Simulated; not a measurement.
# Ca2Ti2N4, r2SCAN: a self-consistent calculation at fixed positions

Program: an electronic-structure code (development build), plane waves with its own PAW datasets. The cell is strained, with displaced atoms. It was generated, and needn't be a real material.

## Input

Lengths are in Å, energies in eV and positions fractional. Keys for the starting density, mixing and convergence are left out.

```yaml
crystal:
  lattice:
    - [3.980486, -0.016063, 0.068469]
    - [-0.014746, 3.611905, -0.022566]
    - [0.131198, -0.047103, 7.521385]
  atoms:
    - { symbol: Ca, position: [0.131408, 0.977618, 0.840847] }
    - { symbol: Ca, position: [0.55783, 0.519664, 0.157533] }
    - { symbol: Ti, position: [0.125729, 0.989094, 0.411973] }
    - { symbol: Ti, position: [0.534411, 0.478392, 0.6018] }
    - { symbol: "N", position: [0.548985, 0.927779, 0.451717] }
    - { symbol: "N", position: [0.116392, 0.51748, 0.517648] }
    - { symbol: "N", position: [0.12271, 0.991824, 0.170667] }
    - { symbol: "N", position: [0.644545, 0.463251, 0.843776] }
kpoints:
  mp_grid: { grid: [5, 5, 3], shift: [0.0, 0.5, 0.0] }
magnetization:
  spin_polarized: false
scf:
  occupations: { method: gaussian, width: 0.0103 }
hamiltonian:
  pseudopotentials: { kind: paw }
  xc: r2scan
basis:
  ecutwfc: 500
```

## Result

- Free energy: -10201.7804 eV per cell, -1275.2226 eV per atom (its zero depends on the PAW datasets)
- Energy extrapolated to zero smearing: -10201.7804 eV per cell
- Valence electrons: 64
- k-points at the start of the run: 38
- Spin: not polarised

Electrons near each atom are the smooth valence density's integral over a sphere (radii in Å: Ca 1.40, Ti 1.40, N 1.02). The spheres may overlap, only waves up to 11 Å⁻¹ are summed, and the values aren't ionic charges.

| Atom | Electrons |
|---|---|
| Ca 1 | 8.48 |
| Ca 2 | 8.53 |
| Ti 3 | 12.59 |
| Ti 4 | 11.97 |
| N 5 | 5.12 |
| N 6 | 5.15 |
| N 7 | 4.89 |
| N 8 | 4.84 |

Long-wave Fourier components of the smooth valence density, as its integral over the cell times exp(-iG·r), in electrons:

| h k l | d, Å | Re | Im |
|---|---|---|---|
| 0 0 1 | 7.518 | -12.6 | -0.36 |
| 1 0 0 | 3.979 | -4.59 | -8.10 |
| 0 0 2 | 3.759 | 4.28 | 1.16 |
| 0 1 0 | 3.612 | -0.24 | 2.63 |
| 1 0 1 | 3.568 | -1.51 | 1.91 |
| 1 0 -1 | 3.467 | 3.92 | 6.40 |
| 0 1 -1 | 3.271 | -2.41 | 5.39 |
| 0 1 1 | 3.240 | 1.92 | -7.61 |
| 1 0 2 | 2.781 | 5.58 | 10.2 |
| 1 0 -2 | 2.686 | -5.46 | -13.9 |
| 1 -1 0 | 2.685 | 17.0 | -13.9 |
| 1 1 0 | 2.664 | 19.5 | -12.6 |
| 0 1 -2 | 2.620 | 0.97 | -16.9 |
| 0 1 2 | 2.588 | -1.47 | 18.8 |

This state isn't known to be the ground state.
